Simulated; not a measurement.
# NbCo2Sn, a composed functional +U: a self-consistent calculation at fixed positions

Program: an electronic-structure code (development build), plane waves with its own PAW datasets. The cell is a known structure type with other elements put in, then strained and with its atoms displaced. It was generated, and needn't be a real material.

## Input

Lengths are in Å, energies in eV and positions fractional. Keys for the starting density, mixing and convergence are left out.

```yaml
crystal:
  lattice:
    - [-0.009807, 3.026143, 3.001639]
    - [2.985164, 0.008513, 2.983319]
    - [2.986764, 3.009422, 0.006913]
  atoms:
    - { symbol: Nb, position: [0.531466, 0.47343, 0.457106] }
    - { symbol: Co, position: [0.26177, 0.256183, 0.220171] }
    - { symbol: Co, position: [0.720831, 0.759284, 0.741222] }
    - { symbol: Sn, position: [0.986091, 0.965125, 0.98883] }
kpoints:
  mp_grid: { grid: [5, 5, 5], shift: [0.0, 0.0, 0.5] }
magnetization:
  spin_polarized: false
scf:
  occupations: { method: fermi_dirac, width: 0.0111 }
  lower_state_search: "off"
hamiltonian:
  pseudopotentials: { kind: paw }
  xc: { exchange: slater, correlation: pbe }
  hubbard:
    projectors: atomic
    sites:
      - { species: Co, l: d, u_eff: 3.9 }
      - { species: Nb, l: d, u_eff: 2.44 }
basis:
  ecutwfc: 420
```

## Result

- Free energy: -20280.8699 eV per cell, -5070.2175 eV per atom (its zero depends on the PAW datasets)
- Energy extrapolated to zero smearing: -20280.8692 eV per cell
- Valence electrons: 61
- k-points at the start of the run: 63
- Spin: not polarised

Electrons near each atom are the smooth valence density's integral over a sphere (radii in Å: Nb 1.40, Co 1.39, Sn 1.40). The spheres may overlap, only waves up to 11 Å⁻¹ are summed, and the values aren't ionic charges.

| Atom | Electrons |
|---|---|
| Nb 1 | 11.60 |
| Co 2 | 17.26 |
| Co 3 | 17.28 |
| Sn 4 | 12.77 |

Eigenvalues of the Hubbard occupation matrices (for one spin):

- Nb 1 4d: 0.50 0.52 0.66 0.67 0.68
- Co 2 3d: 0.83 0.84 0.86 0.86 0.87
- Co 3 3d: 0.83 0.84 0.86 0.86 0.87

Long-wave Fourier components of the smooth valence density, as its integral over the cell times exp(-iG·r), in electrons:

| h k l | d, Å | Re | Im |
|---|---|---|---|
| 1 0 0 | 3.479 | -2.07 | 2.17 |
| 1 1 1 | 3.464 | 2.32 | 1.70 |
| 0 0 1 | 3.453 | 3.37 | -1.23 |
| 0 1 0 | 3.450 | 1.47 | 0.67 |
| 1 0 1 | 3.013 | -10.2 | -2.69 |
| 0 1 1 | 2.991 | -11.3 | 3.39 |
| 1 1 0 | 2.989 | -10.7 | 2.10 |
| 2 1 1 | 2.131 | 28.7 | 6.28 |
| 1 -1 0 | 2.126 | 29.3 | -0.12 |
| 1 1 2 | 2.120 | 28.1 | 9.33 |
| 1 0 -1 | 2.118 | 28.9 | -3.04 |
| 0 1 -1 | 2.113 | 29.3 | -2.98 |
| 1 2 1 | 2.110 | 28.3 | 6.26 |
| 2 0 1 | 1.821 | 4.63 | 2.24 |

This state isn't known to be the ground state.
